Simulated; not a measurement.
# MnN2Cl2, r2SCAN with spin-orbit coupling: a self-consistent calculation at fixed positions

Program: an electronic-structure code (development build), plane waves with its own PAW datasets. The cell is a known structure type with other elements put in, at an estimated volume. It was generated, and needn't be a real material.

## Input

Lengths are in Å, energies in eV and positions fractional. Keys for the starting density, mixing and convergence are left out.

```yaml
crystal:
  lattice:
    - [3.967313, 4.021044, 0.0]
    - [3.967313, -4.021044, 0.0]
    - [0.0, 0.0, -3.841459]
  atoms:
    - { symbol: Mn, position: [0.0, 0.0, 0.0], spin: 4.5, spin_axis: [0.0, 0.0, -1.0] }
    - { symbol: "N", position: [0.25, 0.75, 0.0] }
    - { symbol: "N", position: [0.75, 0.25, 0.0] }
    - { symbol: Cl, position: [0.226, 0.226, 0.5] }
    - { symbol: Cl, position: [0.774, 0.774, 0.5] }
kpoints:
  mp_grid: { grid: [3, 3, 5], shift: [0.0, 0.0, 0.5] }
magnetization:
  noncollinear: true
  spin_orbit: true
scf:
  occupations: { method: fermi_dirac, width: 0.076 }
hamiltonian:
  pseudopotentials: { kind: paw_fr }
  xc: r2scan
basis:
  ecutwfc: 500
```

## Result

- Free energy: -6834.8362 eV per cell, -1366.9672 eV per atom (its zero depends on the PAW datasets)
- Energy extrapolated to zero smearing: -6834.8359 eV per cell
- Valence electrons: 39
- k-points at the start of the run: 12
- Spin: spinor wavefunctions
- Total spin moment of the cell: about (0.0, 0.0, 1.0) μB

Electrons near each atom are the smooth valence density's integral over a sphere (radii in Å: Mn 1.40, N 1.02, Cl 1.28). The spheres may overlap, only waves up to 11 Å⁻¹ are summed, and the values aren't ionic charges. The spin moments are the program's own, under a smooth weight round each atom that overlaps its neighbours', so an atom can show some of a neighbour's spin and they needn't add up to the total.

| Atom | Electrons | Spin moment (x, y, z), μB |
|---|---|---|
| Mn 1 | 14.08 | 0.00, 0.00, -3.59 |
| N 2 | 4.18 | 0.00, 0.00, 1.98 |
| N 3 | 4.18 | 0.00, 0.00, 1.98 |
| Cl 4 | 6.15 | 0.00, 0.00, 0.05 |
| Cl 5 | 6.15 | 0.00, 0.00, 0.05 |

Long-wave Fourier components of the smooth valence density, as its integral over the cell times exp(-iG·r), in electrons:

| h k l | d, Å | Re | Im |
|---|---|---|---|
| 0 1 0 | 5.648 | 14.8 | 0.00 |
| 1 0 0 | 5.648 | 14.8 | 0.00 |
| 1 -1 0 | 4.021 | 13.6 | 0.00 |
| 1 1 0 | 3.967 | 10.2 | 0.00 |
| 0 0 1 | 3.841 | 9.68 | 0.00 |
| 0 1 1 | 3.176 | 9.40 | 0.00 |
| 0 1 -1 | 3.176 | 9.40 | 0.00 |
| 1 0 1 | 3.176 | 9.40 | 0.00 |
| 1 0 -1 | 3.176 | 9.40 | 0.00 |
| 0 2 0 | 2.824 | -2.11 | 0.00 |
| 2 0 0 | 2.824 | -2.11 | 0.00 |
| 1 -1 1 | 2.778 | -2.31 | 0.00 |
| 1 -1 -1 | 2.778 | -2.31 | 0.00 |
| 1 1 1 | 2.760 | 21.5 | 0.00 |

This state isn't known to be the ground state.
